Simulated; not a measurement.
# Cs2Cl6Re, BLYP: a self-consistent calculation at fixed positions

Program: an electronic-structure code (development build), plane waves with its own PAW datasets. The cell is strained, with displaced atoms. It was generated, and needn't be a real material.

## Input

Lengths are in Å, energies in eV and positions fractional. Keys for the starting density, mixing and convergence are left out.

```yaml
crystal:
  lattice:
    - [-0.000167, 5.097297, 5.059814]
    - [5.115656, 0.0183, 5.041347]
    - [5.149611, 5.112785, -0.015655]
  atoms:
    - { symbol: Cs, position: [0.263202, 0.255479, 0.240095] }
    - { symbol: Cs, position: [0.757626, 0.741715, 0.748256] }
    - { symbol: Cl, position: [0.785203, 0.241374, 0.233866] }
    - { symbol: Cl, position: [0.236711, 0.766726, 0.231247] }
    - { symbol: Cl, position: [0.220833, 0.783437, 0.748502] }
    - { symbol: Cl, position: [0.75944, 0.248246, 0.777869] }
    - { symbol: Cl, position: [0.234437, 0.269708, 0.740111] }
    - { symbol: Cl, position: [0.766886, 0.77676, 0.248699] }
    - { symbol: Re, position: [0.037024, 0.990893, 0.98479] }
kpoints:
  mp_grid: { grid: [3, 3, 3], shift: [0.5, 0.5, 0.0] }
magnetization:
  spin_polarized: false
scf:
  occupations: { method: fermi_dirac, width: 0.0518 }
  lower_state_search: "off"
hamiltonian:
  pseudopotentials: { kind: paw }
  xc: blyp
basis:
  ecutwfc: 420
```

## Result

- Free energy: -28789.9524 eV per cell, -3198.8836 eV per atom (its zero depends on the PAW datasets)
- Energy extrapolated to zero smearing: -28789.8766 eV per cell
- Valence electrons: 75
- k-points at the start of the run: 14
- Spin: not polarised

Electrons near each atom are the smooth valence density's integral over a sphere (radii in Å: Cs 1.40, Cl 1.28, Re 1.40). The spheres may overlap, only waves up to 11 Å⁻¹ are summed, and the values aren't ionic charges.

| Atom | Electrons |
|---|---|
| Cs 1 | 6.69 |
| Cs 2 | 6.69 |
| Cl 3 | 6.20 |
| Cl 4 | 6.28 |
| Cl 5 | 6.27 |
| Cl 6 | 6.22 |
| Cl 7 | 6.22 |
| Cl 8 | 6.21 |
| Re 9 | 13.49 |

Long-wave Fourier components of the smooth valence density, as the integral over the cell of the density times exp(-iG·r), in electrons:

| h k l | d, Å | Re | Im |
|---|---|---|---|
| 0 0 1 | 5.909 | 14.7 | 1.12 |
| 1 0 0 | 5.885 | 16.3 | -2.70 |
| 1 1 1 | 5.884 | 16.2 | -1.31 |
| 0 1 0 | 5.857 | 14.3 | 0.37 |
| 0 1 1 | 5.133 | 11.0 | -0.55 |
| 1 0 1 | 5.096 | 11.0 | -0.37 |
| 1 1 0 | 5.058 | 11.0 | -1.20 |
| 1 1 2 | 3.628 | 9.30 | 0.26 |
| 1 0 -1 | 3.615 | 8.69 | -2.62 |
| 1 -1 0 | 3.604 | 8.99 | -3.14 |
| 2 1 1 | 3.591 | 8.75 | -2.72 |
| 1 2 1 | 3.591 | 9.29 | 2.01 |
| 0 1 -1 | 3.589 | 9.08 | 0.01 |
| 0 1 2 | 3.100 | 7.58 | 1.90 |

This state isn't known to be the ground state.
